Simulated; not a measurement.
# Ca2Ti2Si2O10, LDA: a self-consistent calculation at fixed positions

Program: an electronic-structure code (development build), plane waves with its own PAW datasets. The cell matches entry 9005929 of the Crystallography Open Database, at 0.971 times its volume per atom.

## Input

Lengths are in Å, energies in eV and positions fractional. Keys for the starting density, mixing and convergence are left out.

```yaml
crystal:
  lattice:
    - [-7.00364637, 0.0, 0.0]
    - [-1.31063627, -4.33521809, 2.98585311]
    - [-1.31063627, 4.33521809, 2.98585311]
  atoms:
    - { symbol: Ca, position: [0.75, 0.8308, 0.1692] }
    - { symbol: Ca, position: [0.25, 0.1692, 0.8308] }
    - { symbol: Ti, position: [0.5, 0.5, 0.5] }
    - { symbol: Ti, position: [0.0, 0.5, 0.5] }
    - { symbol: Si, position: [0.25, 0.8181, 0.1819] }
    - { symbol: Si, position: [0.75, 0.1819, 0.8181] }
    - { symbol: O, position: [0.25, 0.4301, 0.5699] }
    - { symbol: O, position: [0.75, 0.5699, 0.4301] }
    - { symbol: O, position: [0.0901, 0.115, 0.2504] }
    - { symbol: O, position: [0.4099, 0.7496, 0.885] }
    - { symbol: O, position: [0.9099, 0.885, 0.7496] }
    - { symbol: O, position: [0.5901, 0.2504, 0.115] }
    - { symbol: O, position: [0.6175, 0.1883, 0.6063] }
    - { symbol: O, position: [0.8825, 0.3937, 0.8117] }
    - { symbol: O, position: [0.3825, 0.8117, 0.3937] }
    - { symbol: O, position: [0.1175, 0.6063, 0.1883] }
kpoints:
  mp_grid: { grid: [3, 4, 4], shift: [0.5, 0.5, 0.5] }
magnetization:
  spin_polarized: false
scf:
  occupations: { method: fermi_dirac }
hamiltonian:
  pseudopotentials: { kind: paw }
  xc: lda
basis:
  ecutwfc: 420
```

## Result

- Free energy: -15241.2137 eV per cell, -952.5759 eV per atom (its zero depends on the PAW datasets)
- Energy extrapolated to zero smearing: -15241.2137 eV per cell
- Valence electrons: 112
- k-points at the start of the run: 16
- Spin: not polarised

Electrons near each atom are the smooth valence density's integral over a sphere (radii in Å: Ca 1.40, Ti 1.40, Si 1.40, O 0.95). The spheres may overlap, only waves up to 11 Å⁻¹ are summed, and the values aren't ionic charges.

| Atom | Electrons |
|---|---|
| Ca 1 | 8.57 |
| Ca 2 | 8.57 |
| Ti 3 | 12.15 |
| Ti 4 | 12.15 |
| Si 5 | 7.34 |
| Si 6 | 7.34 |
| O 7 | 5.77 |
| O 8 | 5.77 |
| O 9 | 5.84 |
| O 10 | 5.84 |
| O 11 | 5.84 |
| O 12 | 5.84 |
| O 13 | 5.83 |
| O 14 | 5.83 |
| O 15 | 5.83 |
| O 16 | 5.83 |

Long-wave Fourier components of the smooth valence density, as its integral over the cell times exp(-iG·r), in electrons:

| h k l | d, Å | Re | Im |
|---|---|---|---|
| 0 0 1 | 4.918 | -15.8 | 0.00 |
| 0 1 0 | 4.918 | -15.8 | 0.00 |
| 1 0 1 | 4.731 | 3.02 | 0.00 |
| 1 1 0 | 4.731 | -3.02 | 0.00 |
| 0 1 -1 | 4.335 | 10.2 | 0.00 |
| 1 1 -1 | 3.592 | 0.36 | 0.00 |
| 1 -1 1 | 3.592 | -0.36 | 0.00 |
| 1 0 -1 | 3.397 | 1.40 | 0.00 |
| 1 -1 0 | 3.397 | -1.40 | 0.00 |
| 2 0 1 | 3.217 | -27.6 | 0.00 |
| 2 1 0 | 3.217 | -27.6 | 0.00 |
| 2 0 0 | 3.207 | 1.11 | 0.00 |
| 0 1 1 | 2.986 | 29.3 | 0.00 |
| 2 1 1 | 2.823 | -7.02 | 0.00 |

This state isn't known to be the ground state.
